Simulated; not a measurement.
# Nd2Co2InCMo2As4, PBE: a self-consistent calculation at fixed positions

Program: an electronic-structure code (development build), plane waves with its own PAW datasets. The cell is a stack of two films. It was generated, and needn't be a real material.

## Input

Lengths are in Å, energies in eV and positions fractional. Keys for the starting density, mixing and convergence are left out.

```yaml
crystal:
  lattice:
    - [4.631522, 0.029338, 0.01622]
    - [-1.693389, 5.99266, 0.008114]
    - [0.029911, 0.019177, 8.402916]
  atoms:
    - { symbol: Nd, position: [0.0476, 0.73077, 0.49766] }
    - { symbol: Nd, position: [0.323607, 0.246748, 0.299085] }
    - { symbol: Co, position: [0.447233, 0.513975, 0.029908] }
    - { symbol: Co, position: [0.612723, 0.81541, 0.249721] }
    - { symbol: In, position: [0.998137, 0.653805, 0.141156] }
    - { symbol: C, position: [0.69498, 0.009305, 0.389316] }
    - { symbol: Mo, position: [0.763733, 0.584369, 0.777588] }
    - { symbol: Mo, position: [0.946147, 0.197169, 0.899704] }
    - { symbol: As, position: [0.566952, 0.862156, 0.916434] }
    - { symbol: As, position: [0.096857, 0.907969, 0.792695] }
    - { symbol: As, position: [0.22419, 0.444197, 0.675637] }
    - { symbol: As, position: [0.638161, 0.224074, 0.597228] }
kpoints:
  mp_grid: { grid: [4, 3, 2], shift: [0.5, 0.5, 0.0] }
magnetization:
  spin_polarized: false
scf:
  occupations: { method: fermi_dirac }
  lower_state_search: "off"
hamiltonian:
  pseudopotentials: { kind: paw }
  xc: pbe
basis:
  ecutwfc: 420
```

## Result

- Free energy: -60091.9450 eV per cell, -5007.6621 eV per atom (its zero depends on the PAW datasets)
- Energy extrapolated to zero smearing: -60091.2891 eV per cell
- Valence electrons: 167
- k-points at the start of the run: 12
- Spin: not polarised

Electrons near each atom are the smooth valence density's integral over a sphere (radii in Å: Nd 1.40, Co 1.39, In 1.40, C 1.06, Mo 1.40, As 1.40). The spheres may overlap, only waves up to 11 Å⁻¹ are summed, and the values aren't ionic charges.

| Atom | Electrons |
|---|---|
| Nd 1 | 11.78 |
| Nd 2 | 11.51 |
| Co 3 | 16.82 |
| Co 4 | 17.20 |
| In 5 | 11.63 |
| C 6 | 3.80 |
| Mo 7 | 13.22 |
| Mo 8 | 12.80 |
| As 9 | 14.55 |
| As 10 | 14.88 |
| As 11 | 14.40 |
| As 12 | 14.05 |

Long-wave Fourier components of the smooth valence density, as its integral over the cell times exp(-iG·r), in electrons:

| h k l | d, Å | Re | Im |
|---|---|---|---|
| 0 0 1 | 8.403 | 15.1 | 18.6 |
| 0 1 0 | 6.003 | -10.2 | 19.1 |
| 0 1 1 | 4.895 | 6.24 | 11.4 |
| 0 1 -1 | 4.874 | -16.1 | 17.9 |
| 1 0 0 | 4.465 | -7.62 | 5.71 |
| 0 0 2 | 4.201 | -14.6 | 2.52 |
| 1 -1 0 | 4.150 | 12.7 | 8.95 |
| 1 0 1 | 3.956 | -6.99 | 20.9 |
| 1 0 -1 | 3.930 | -8.14 | -15.0 |
| 1 -1 1 | 3.727 | 24.9 | 14.1 |
| 1 -1 -1 | 3.714 | 9.93 | 26.1 |
| 0 1 2 | 3.450 | -12.5 | 21.9 |
| 0 1 -2 | 3.435 | -1.85 | -38.1 |
| 1 1 0 | 3.199 | -6.60 | 15.7 |

This state isn't known to be the ground state.
